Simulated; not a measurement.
# C3AlH5Cl, r2SCAN0: a self-consistent calculation at fixed positions

Program: an electronic-structure code (development build), plane waves with its own PAW datasets. The system is an isolated atom, molecule or cluster in a periodic box.

## Input

Lengths are in Å, energies in eV and positions fractional. Keys for the starting density, mixing and convergence are left out.

```yaml
crystal:
  lattice:
    - [12.609045, 0.0, 0.0]
    - [0.0, 12.48674, 0.0]
    - [0.0, 0.0, 14.927481]
  atoms:
    - { symbol: C, position: [0.559485226, 0.495401983, 0.633367483] }
    - { symbol: C, position: [0.467862148, 0.550143288, 0.585703721] }
    - { symbol: Al, position: [0.430634849, 0.511843226, 0.4768818] }
    - { symbol: C, position: [0.388203089, 0.461244839, 0.360209354], spin: 1.0 }
    - { symbol: H, position: [0.629395606, 0.49891025, 0.59141413] }
    - { symbol: H, position: [0.567961929, 0.530109809, 0.694641982] }
    - { symbol: H, position: [0.536359894, 0.408518084, 0.64370841] }
    - { symbol: H, position: [0.421952276, 0.613712467, 0.615957949] }
    - { symbol: H, position: [0.370604394, 0.533818296, 0.319222501] }
    - { symbol: Cl, position: [0.491186718, 0.386287533, 0.305358018] }
kpoints:
  mp_grid: { grid: [1, 1, 1], shift: [0, 0, 0] }
magnetization:
  spin_polarized: true
scf:
  occupations: { method: gaussian, width: 0.0699 }
hamiltonian:
  pseudopotentials: { kind: paw }
  xc: r2scan0
basis:
  ecutwfc: 500
```

## Result

- Free energy: -2453.4870 eV per cell, -245.3487 eV per atom (its zero depends on the PAW datasets)
- Valence electrons: 27
- k-points at the start of the run: 1
- Spin: collinear
- Total spin moment of the cell: about 1.0 μB

Electrons near each atom are the smooth valence density's integral over a sphere (radii in Å: C 1.06, Al 1.40, H 0.66, Cl 1.28). The spheres may overlap, only waves up to 11 Å⁻¹ are summed, and the values aren't ionic charges. The spin moments are the program's own, from other spheres that don't overlap.

| Atom | Electrons | Spin moment, μB |
|---|---|---|
| C 1 | 4.68 | -0.01 |
| C 2 | 4.25 | 0.11 |
| Al 3 | 2.60 | -0.02 |
| C 4 | 3.93 | 0.14 |
| H 5 | 0.89 | 0.01 |
| H 6 | 0.98 | 0.00 |
| H 7 | 0.83 | 0.01 |
| H 8 | 0.88 | -0.01 |
| H 9 | 0.84 | 0.00 |
| Cl 10 | 6.32 | 0.04 |

Long-wave Fourier components of the smooth valence density, as its integral over the cell times exp(-iG·r), in electrons:

| h k l | d, Å | Re | Im |
|---|---|---|---|
| 0 0 1 | 14.928 | -16.4 | -3.02 |
| 1 0 0 | 12.609 | -23.6 | -3.19 |
| 0 1 0 | 12.487 | -23.5 | -3.67 |
| 1 0 1 | 9.633 | 9.93 | 4.56 |
| 1 0 -1 | 9.633 | 18.5 | -0.16 |
| 0 1 1 | 9.578 | 9.31 | 2.19 |
| 0 1 -1 | 9.578 | 20.0 | -0.89 |
| 1 1 0 | 8.872 | 20.3 | 6.12 |
| 1 -1 0 | 8.872 | 20.5 | -0.64 |
| 1 1 1 | 7.627 | -3.76 | -2.49 |
| 1 1 -1 | 7.627 | -21.6 | -2.40 |
| 1 -1 1 | 7.627 | -13.4 | -3.30 |
| 1 -1 -1 | 7.627 | -11.6 | 0.54 |
| 0 0 2 | 7.464 | -3.18 | -1.20 |

This state isn't known to be the ground state.
